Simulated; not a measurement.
# Ru3Si3Zr3, a composed functional: a self-consistent calculation at fixed positions

Program: an electronic-structure code (development build), plane waves with its own PAW datasets. The cell is a crystal's, with a point defect. It was generated, and needn't be a real material.

## Input

Lengths are in Å, energies in eV and positions fractional. Keys for the starting density, mixing and convergence are left out.

```yaml
crystal:
  lattice:
    - [3.123428, 5.727557, -0.009611]
    - [-3.280553, 5.818273, 0.113976]
    - [-0.067891, 0.033101, 3.766999]
  atoms:
    - { symbol: Ru, position: [0.253495, 0.754593, 0.983767] }
    - { symbol: Ru, position: [0.761327, 0.975839, 0.025577] }
    - { symbol: Si, position: [0.995632, 0.251568, 0.036963] }
    - { symbol: Zr, position: [0.611455, 0.378023, 0.528437] }
    - { symbol: Zr, position: [0.437888, 0.996179, 0.50257] }
    - { symbol: Zr, position: [0.990415, 0.594484, 0.515693] }
    - { symbol: Si, position: [0.968544, 0.027564, 0.494498] }
    - { symbol: Ru, position: [0.338206, 0.328345, 0.977922] }
    - { symbol: Si, position: [0.664416, 0.657257, 0.017466] }
kpoints:
  mp_grid: { grid: [3, 3, 5], shift: [0.5, 0.5, 0.5] }
magnetization:
  spin_polarized: false
scf:
  occupations: { method: fermi_dirac }
  lower_state_search: "off"
hamiltonian:
  pseudopotentials: { kind: paw }
  xc: { exchange: r2scan, correlation: pbesol }
basis:
  ecutwfc: 500
```

## Result

- Free energy: -32227.9571 eV per cell, -3580.8841 eV per atom (its zero depends on the PAW datasets)
- Energy extrapolated to zero smearing: -32227.8614 eV per cell
- Valence electrons: 96
- k-points at the start of the run: 23
- Spin: not polarised

Electrons near each atom are the smooth valence density's integral over a sphere (radii in Å: Ru 1.40, Si 1.40, Zr 1.40). The spheres may overlap, only waves up to 11 Å⁻¹ are summed, and the values aren't ionic charges.

| Atom | Electrons |
|---|---|
| Ru 1 | 15.35 |
| Ru 2 | 15.63 |
| Si 3 | 3.74 |
| Zr 4 | 10.42 |
| Zr 5 | 10.20 |
| Zr 6 | 10.21 |
| Si 7 | 4.23 |
| Ru 8 | 15.64 |
| Si 9 | 4.01 |

Long-wave Fourier components of the smooth valence density, as its integral over the cell times exp(-iG·r), in electrons:

| h k l | d, Å | Re | Im |
|---|---|---|---|
| 1 1 0 | 5.771 | -0.04 | 21.4 |
| 0 1 0 | 5.662 | 3.42 | 1.76 |
| 1 0 0 | 5.533 | -9.09 | -5.52 |
| 0 0 1 | 3.765 | 13.8 | 2.44 |
| 1 2 0 | 3.337 | 2.87 | 7.47 |
| 2 1 0 | 3.258 | -4.46 | -0.16 |
| 1 -1 0 | 3.200 | -5.56 | -1.44 |
| 0 1 1 | 3.196 | 7.58 | 0.03 |
| 1 1 1 | 3.178 | 6.96 | 15.8 |
| 1 0 -1 | 3.147 | -4.52 | -8.33 |
| 1 1 -1 | 3.129 | 7.50 | 13.7 |
| 1 0 1 | 3.079 | 2.08 | -11.1 |
| 0 1 -1 | 3.077 | 6.06 | 6.81 |
| 2 2 0 | 2.885 | 7.04 | -9.94 |

This state isn't known to be the ground state.
